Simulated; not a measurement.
# Ca2Ni2N2, r2SCAN: a self-consistent calculation at fixed positions

Program: an electronic-structure code (development build), plane waves with its own PAW datasets. The cell is strained, with displaced atoms. It was generated, and needn't be a real material.

## Input

Lengths are in Å, energies in eV and positions fractional. Keys for the starting density, mixing and convergence are left out.

```yaml
crystal:
  lattice:
    - [3.561528, 0.003494, 0.001397]
    - [0.003494, 3.420211, 0.02289]
    - [0.002734, 0.044807, 6.954188]
  atoms:
    - { symbol: Ca, position: [0.016394, 0.009322, 0.252626] }
    - { symbol: Ca, position: [0.008535, 0.006176, 0.751648] }
    - { symbol: Ni, position: [0.509756, 0.488086, 0.999099] }
    - { symbol: Ni, position: [0.501112, 0.489926, 0.505968] }
    - { symbol: "N", position: [0.998233, 0.482354, 0.002019] }
    - { symbol: "N", position: [0.508752, 0.010653, 0.499649] }
kpoints:
  mp_grid: { grid: [5, 5, 3], shift: [0.5, 0.5, 0.5] }
magnetization:
  spin_polarized: false
scf:
  occupations: { method: fermi_dirac }
  lower_state_search: "off"
hamiltonian:
  pseudopotentials: { kind: paw }
  xc: r2scan
basis:
  ecutwfc: 500
```

## Result

- Free energy: -16107.8786 eV per cell, -2684.6464 eV per atom (its zero depends on the PAW datasets)
- Energy extrapolated to zero smearing: -16107.8313 eV per cell
- Valence electrons: 66
- k-points at the start of the run: 38
- Spin: not polarised

Electrons near each atom are the smooth valence density's integral over a sphere (radii in Å: Ca 1.40, Ni 1.38, N 1.02). The spheres may overlap, only waves up to 11 Å⁻¹ are summed, and the values aren't ionic charges.

| Atom | Electrons |
|---|---|
| Ca 1 | 8.62 |
| Ca 2 | 8.61 |
| Ni 3 | 18.46 |
| Ni 4 | 18.86 |
| N 5 | 5.05 |
| N 6 | 5.18 |

Long-wave Fourier components of the smooth valence density, as its integral over the cell times exp(-iG·r), in electrons:

| h k l | d, Å | Re | Im |
|---|---|---|---|
| 0 0 1 | 6.954 | -0.03 | 0.67 |
| 1 0 0 | 3.562 | -16.4 | 0.24 |
| 0 0 2 | 3.477 | 24.0 | -0.67 |
| 0 1 0 | 3.420 | -16.3 | -3.29 |
| 1 0 1 | 3.171 | 6.86 | 0.00 |
| 1 0 -1 | 3.169 | 7.45 | 1.24 |
| 0 1 1 | 3.085 | -7.11 | -0.86 |
| 0 1 -1 | 3.053 | -6.89 | 0.25 |
| 1 0 2 | 2.489 | -33.8 | 2.70 |
| 1 0 -2 | 2.487 | -33.8 | 0.82 |
| 1 1 0 | 2.469 | 28.2 | -0.33 |
| 1 -1 0 | 2.464 | 28.1 | -2.55 |
| 0 1 2 | 2.454 | -33.5 | -0.62 |
| 0 1 -2 | 2.422 | -33.1 | -2.82 |

This state isn't known to be the ground state.
